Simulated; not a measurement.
# Dy2Sb4Ag2, r2SCAN: a self-consistent calculation at fixed positions

Program: an electronic-structure code (development build), plane waves with its own PAW datasets. The cell is strained, with displaced atoms. It was generated, and needn't be a real material.

## Input

Lengths are in Å, energies in eV and positions fractional. Keys for the starting density, mixing and convergence are left out.

```yaml
crystal:
  lattice:
    - [4.272409, 0.00579, -0.014821]
    - [0.00579, 4.115868, -0.072581]
    - [-0.036324, -0.177888, 10.481205]
  atoms:
    - { symbol: Dy, position: [0.245856, 0.195328, 0.260079] }
    - { symbol: Dy, position: [0.797199, 0.8762, 0.730177] }
    - { symbol: Sb, position: [0.281374, 0.211526, 0.797893] }
    - { symbol: Sb, position: [0.746051, 0.755046, 0.20419] }
    - { symbol: Ag, position: [0.757242, 0.231264, 0.015575] }
    - { symbol: Ag, position: [0.266525, 0.725406, 0.989536] }
    - { symbol: Sb, position: [0.76103, 0.205186, 0.485382] }
    - { symbol: Sb, position: [0.261522, 0.768249, 0.486081] }
kpoints:
  mp_grid: { grid: [4, 5, 2], shift: [0.5, 0.5, 0.5] }
magnetization:
  spin_polarized: true
scf:
  occupations: { method: gaussian, width: 0.0777 }
hamiltonian:
  pseudopotentials: { kind: paw }
  xc: r2scan
basis:
  ecutwfc: 500
```

## Result

- Free energy: -62443.5155 eV per cell, -7805.4394 eV per atom (its zero depends on the PAW datasets)
- Energy extrapolated to zero smearing: -62443.5099 eV per cell
- Valence electrons: 138
- k-points at the start of the run: 20
- Spin: collinear
- Total spin moment of the cell: about 0.1 μB

Electrons near each atom are the smooth valence density's integral over a sphere (radii in Å: Dy 1.40, Sb 1.40, Ag 1.40). The spheres may overlap, only waves up to 11 Å⁻¹ are summed, and the values aren't ionic charges. The spin moments are the program's own, from other spheres that don't overlap.

| Atom | Electrons | Spin moment, μB |
|---|---|---|
| Dy 1 | 17.91 | -4.83 |
| Dy 2 | 18.01 | 4.82 |
| Sb 3 | 13.44 | -0.01 |
| Sb 4 | 13.33 | 0.02 |
| Ag 5 | 18.08 | 0.00 |
| Ag 6 | 18.07 | 0.00 |
| Sb 7 | 13.29 | 0.01 |
| Sb 8 | 13.26 | 0.01 |

Long-wave Fourier components of the smooth valence density, as its integral over the cell times exp(-iG·r), in electrons:

| h k l | d, Å | Re | Im |
|---|---|---|---|
| 0 0 1 | 10.476 | 12.8 | -3.29 |
| 0 0 2 | 5.238 | 3.33 | 1.60 |
| 1 0 0 | 4.272 | 1.50 | -0.42 |
| 0 1 0 | 4.114 | 22.7 | -3.08 |
| 1 0 -1 | 3.966 | 3.73 | -2.84 |
| 1 0 1 | 3.946 | -7.94 | 1.12 |
| 0 1 -1 | 3.875 | 0.68 | -7.72 |
| 0 1 1 | 3.785 | -11.5 | 6.02 |
| 0 0 3 | 3.492 | 0.09 | -5.55 |
| 1 0 -2 | 3.322 | -23.1 | 2.68 |
| 1 0 2 | 3.300 | 16.6 | -1.64 |
| 0 1 -2 | 3.291 | -22.9 | 4.02 |
| 0 1 2 | 3.182 | -2.66 | 2.84 |
| 1 1 0 | 2.967 | 7.57 | 7.95 |

This state isn't known to be the ground state. An open f shell has many self-consistent states, and a run often ends in a higher one.
